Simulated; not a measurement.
# P2Li6, PBE0: a self-consistent calculation at fixed positions

Program: an electronic-structure code (development build), plane waves with its own PAW datasets. The cell is strained, with displaced atoms. It was generated, and needn't be a real material.

## Input

Lengths are in Å, energies in eV and positions fractional. Keys for the starting density, mixing and convergence are left out.

```yaml
crystal:
  lattice:
    - [2.090239, 3.595649, -0.023626]
    - [-2.162586, 3.637418, 0.027831]
    - [-0.091461, 0.004315, 7.64582]
  atoms:
    - { symbol: P, position: [0.3258, 0.325832, 0.241306] }
    - { symbol: P, position: [0.662332, 0.667037, 0.759135] }
    - { symbol: Li, position: [0.99607, 0.001536, 0.252795] }
    - { symbol: Li, position: [0.022785, 0.987982, 0.751101] }
    - { symbol: Li, position: [0.334053, 0.336097, 0.58934] }
    - { symbol: Li, position: [0.676445, 0.651808, 0.079728] }
    - { symbol: Li, position: [0.358321, 0.319891, 0.925881] }
    - { symbol: Li, position: [0.667532, 0.671217, 0.42367] }
kpoints:
  mp_grid: { grid: [3, 3, 2], shift: [0, 0, 0] }
magnetization:
  spin_polarized: false
scf:
  occupations: { method: fermi_dirac, width: 0.0918 }
hamiltonian:
  pseudopotentials: { kind: paw }
  xc: pbe0
basis:
  ecutwfc: 420
```

## Result

The hybrid ran on the mesh above. Its free energy and density were then corrected to a 5×5×3 mesh, by adding the change that a PBE run showed between the two meshes.

- Free energy: -2747.3590 eV per cell, -343.4199 eV per atom (its zero depends on the PAW datasets)
- Valence electrons: 28
- k-points at the start of the run: 10
- Spin: not polarised

Electrons near each atom are the smooth valence density's integral over a sphere (radii in Å: P 1.39, Li 1.40). The spheres may overlap, only waves up to 11 Å⁻¹ are summed, and the values aren't ionic charges.

| Atom | Electrons |
|---|---|
| P 1 | 4.53 |
| P 2 | 4.54 |
| Li 3 | 2.98 |
| Li 4 | 2.99 |
| Li 5 | 2.72 |
| Li 6 | 2.82 |
| Li 7 | 2.83 |
| Li 8 | 2.71 |

Long-wave Fourier components of the smooth valence density, as its integral over the cell times exp(-iG·r), in electrons:

| h k l | d, Å | Re | Im |
|---|---|---|---|
| 0 0 1 | 7.644 | 0.59 | 0.10 |
| 0 0 2 | 3.822 | -5.53 | -0.15 |
| 0 1 0 | 3.697 | -2.65 | -0.06 |
| 1 0 0 | 3.634 | -2.84 | -0.10 |
| 1 1 0 | 3.616 | -2.67 | -0.20 |
| 0 1 1 | 3.356 | -1.21 | -0.32 |
| 1 0 -1 | 3.308 | 0.08 | 0.48 |
| 0 1 -1 | 3.301 | 0.69 | -0.25 |
| 1 1 1 | 3.270 | 0.61 | 0.33 |
| 1 1 -1 | 3.268 | -0.62 | -0.20 |
| 1 0 1 | 3.256 | -0.60 | -0.29 |
| 0 1 2 | 2.686 | -4.54 | 0.44 |
| 1 0 -2 | 2.660 | -3.76 | 0.57 |
| 0 1 -2 | 2.630 | -3.80 | -0.50 |

This state isn't known to be the ground state.
